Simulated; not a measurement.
# Te2Cd4Bi4O6, PBE: a self-consistent calculation at fixed positions

Program: an electronic-structure code (development build), plane waves with its own PAW datasets. The cell is a known structure type with other elements put in, then strained and with its atoms displaced. It was generated, and needn't be a real material.

## Input

Lengths are in Å, energies in eV and positions fractional. Keys for the starting density, mixing and convergence are left out.

```yaml
crystal:
  lattice:
    - [6.530622, 0.006796, -0.010002]
    - [0.857139, 6.504383, 0.059459]
    - [2.959476, 2.708219, 7.079999]
  atoms:
    - { symbol: Te, position: [0.274068, 0.211253, 0.760059] }
    - { symbol: Te, position: [0.764371, 0.739483, 0.236348] }
    - { symbol: Cd, position: [0.700319, 0.55981, 0.740502] }
    - { symbol: Cd, position: [0.262208, 0.452168, 0.267114] }
    - { symbol: Cd, position: [0.242283, 0.789545, 0.564736] }
    - { symbol: Cd, position: [0.727728, 0.201494, 0.438073] }
    - { symbol: Bi, position: [0.150323, 0.058358, 0.260807] }
    - { symbol: Bi, position: [0.857103, 0.958683, 0.753979] }
    - { symbol: Bi, position: [0.679266, 0.288584, 0.086958] }
    - { symbol: Bi, position: [0.268478, 0.697803, 0.925432] }
    - { symbol: O, position: [0.528991, 0.325628, 0.69809] }
    - { symbol: O, position: [0.489401, 0.661983, 0.291244] }
    - { symbol: O, position: [0.328156, 0.144669, 0.524396] }
    - { symbol: O, position: [0.678731, 0.843191, 0.443422] }
    - { symbol: O, position: [0.088722, 0.50902, 0.631102] }
    - { symbol: O, position: [0.914231, 0.506644, 0.332447] }
kpoints:
  mp_grid: { grid: [3, 3, 3], shift: [0.5, 0.0, 0.5] }
magnetization:
  spin_polarized: false
scf:
  occupations: { method: fermi_dirac }
  lower_state_search: "off"
hamiltonian:
  pseudopotentials: { kind: paw }
  xc: pbe
basis:
  ecutwfc: 420
```

## Result

- Free energy: -99955.2432 eV per cell, -6247.2027 eV per atom (its zero depends on the PAW datasets)
- Energy extrapolated to zero smearing: -99955.1355 eV per cell
- Valence electrons: 208
- k-points at the start of the run: 14
- Spin: not polarised

Electrons near each atom are the smooth valence density's integral over a sphere (radii in Å: Te 1.40, Cd 1.40, Bi 1.40, O 0.95). The spheres may overlap, only waves up to 11 Å⁻¹ are summed, and the values aren't ionic charges.

| Atom | Electrons |
|---|---|
| Te 1 | 14.67 |
| Te 2 | 15.24 |
| Cd 3 | 18.81 |
| Cd 4 | 18.92 |
| Cd 5 | 19.03 |
| Cd 6 | 18.86 |
| Bi 7 | 12.90 |
| Bi 8 | 12.85 |
| Bi 9 | 12.91 |
| Bi 10 | 12.97 |
| O 11 | 5.84 |
| O 12 | 5.79 |
| O 13 | 5.62 |
| O 14 | 5.66 |
| O 15 | 5.59 |
| O 16 | 5.86 |

Long-wave Fourier components of the smooth valence density, as its integral over the cell times exp(-iG·r), in electrons:

| h k l | d, Å | Re | Im |
|---|---|---|---|
| 0 0 1 | 7.059 | -33.5 | -2.44 |
| 1 0 0 | 6.086 | -7.56 | -1.73 |
| 0 1 0 | 6.054 | -14.9 | 0.97 |
| 0 1 1 | 5.750 | -16.8 | 5.84 |
| 1 0 1 | 5.662 | 1.59 | -2.19 |
| 1 1 1 | 4.886 | 7.58 | 6.10 |
| 1 -1 0 | 4.312 | 6.70 | -8.47 |
| 1 1 0 | 4.272 | 17.1 | 6.56 |
| 1 0 -1 | 3.986 | -3.68 | 4.13 |
| 0 1 -1 | 3.939 | -3.96 | -3.36 |
| 1 1 2 | 3.804 | 36.9 | 4.25 |
| 1 -1 -1 | 3.711 | -8.97 | -1.77 |
| 0 1 2 | 3.692 | 25.0 | 2.03 |
| 1 -1 1 | 3.650 | 34.4 | 1.93 |

This state isn't known to be the ground state.
